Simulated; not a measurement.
# Na4Sc4Se8, PBE: a self-consistent calculation at fixed positions

Program: an electronic-structure code (development build), plane waves with its own PAW datasets. The cell is strained, with displaced atoms. It was generated, and needn't be a real material.

## Input

Lengths are in Å, energies in eV and positions fractional. Keys for the starting density, mixing and convergence are left out.

```yaml
crystal:
  lattice:
    - [3.904143, 6.773311, 0.056682]
    - [-3.934792, 6.791006, 0.11775]
    - [1.9034, 1.214628, 6.843432]
  atoms:
    - { symbol: Na, position: [0.00376, 0.998639, 0.006953] }
    - { symbol: Na, position: [0.007907, 0.488351, 0.018413] }
    - { symbol: Na, position: [0.509052, 0.996965, 0.000516] }
    - { symbol: Na, position: [0.498185, 0.500939, 0.002421] }
    - { symbol: Sc, position: [0.010763, 0.244761, 0.494597] }
    - { symbol: Sc, position: [0.009219, 0.742369, 0.498588] }
    - { symbol: Sc, position: [0.510937, 0.251999, 0.501278] }
    - { symbol: Sc, position: [0.490424, 0.75838, 0.493981] }
    - { symbol: Se, position: [0.26542, 0.128453, 0.711531] }
    - { symbol: Se, position: [0.271376, 0.607875, 0.717219] }
    - { symbol: Se, position: [0.782059, 0.116517, 0.726143] }
    - { symbol: Se, position: [0.762469, 0.612273, 0.711488] }
    - { symbol: Se, position: [0.258747, 0.359385, 0.265353] }
    - { symbol: Se, position: [0.23007, 0.898552, 0.281953] }
    - { symbol: Se, position: [0.726836, 0.373381, 0.280238] }
    - { symbol: Se, position: [0.74621, 0.881035, 0.287885] }
kpoints:
  mp_grid: { grid: [3, 3, 3], shift: [0.0, 0.0, 0.5] }
magnetization:
  spin_polarized: false
scf:
  occupations: { method: fermi_dirac }
  lower_state_search: "off"
hamiltonian:
  pseudopotentials: { kind: paw }
  xc: pbe
basis:
  ecutwfc: 420
```

## Result

- Free energy: -58266.4681 eV per cell, -3641.6543 eV per atom (its zero depends on the PAW datasets)
- Energy extrapolated to zero smearing: -58266.4676 eV per cell
- Valence electrons: 208
- k-points at the start of the run: 14
- Spin: not polarised

Electrons near each atom are the smooth valence density's integral over a sphere (radii in Å: Na 1.40, Sc 1.40, Se 1.40). The spheres may overlap, only waves up to 11 Å⁻¹ are summed, and the values aren't ionic charges.

| Atom | Electrons |
|---|---|
| Na 1 | 8.28 |
| Na 2 | 8.27 |
| Na 3 | 8.27 |
| Na 4 | 8.28 |
| Sc 5 | 9.58 |
| Sc 6 | 9.46 |
| Sc 7 | 9.59 |
| Sc 8 | 9.49 |
| Se 9 | 15.16 |
| Se 10 | 15.16 |
| Se 11 | 15.14 |
| Se 12 | 15.13 |
| Se 13 | 15.15 |
| Se 14 | 15.20 |
| Se 15 | 15.18 |
| Se 16 | 15.16 |

Long-wave Fourier components of the smooth valence density, as its integral over the cell times exp(-iG·r), in electrons:

| h k l | d, Å | Re | Im |
|---|---|---|---|
| 0 0 1 | 6.842 | -28.2 | -2.42 |
| 0 1 0 | 6.736 | 1.70 | -5.24 |
| 1 1 0 | 6.662 | 2.12 | 0.58 |
| 1 0 0 | 6.434 | -0.75 | -1.44 |
| 1 0 1 | 5.652 | -0.29 | 0.66 |
| 1 1 1 | 5.295 | 0.89 | 2.06 |
| 0 1 -1 | 5.170 | 0.21 | 1.80 |
| 0 1 1 | 4.500 | -2.50 | -4.41 |
| 1 1 -1 | 4.380 | -0.90 | 1.09 |
| 1 0 -1 | 4.091 | 0.55 | -0.99 |
| 1 2 0 | 3.923 | -0.12 | -1.78 |
| 1 -1 0 | 3.783 | 6.16 | -0.92 |
| 2 1 1 | 3.773 | 1.80 | 5.84 |
| 1 -1 1 | 3.752 | -5.78 | 1.63 |

This state isn't known to be the ground state.
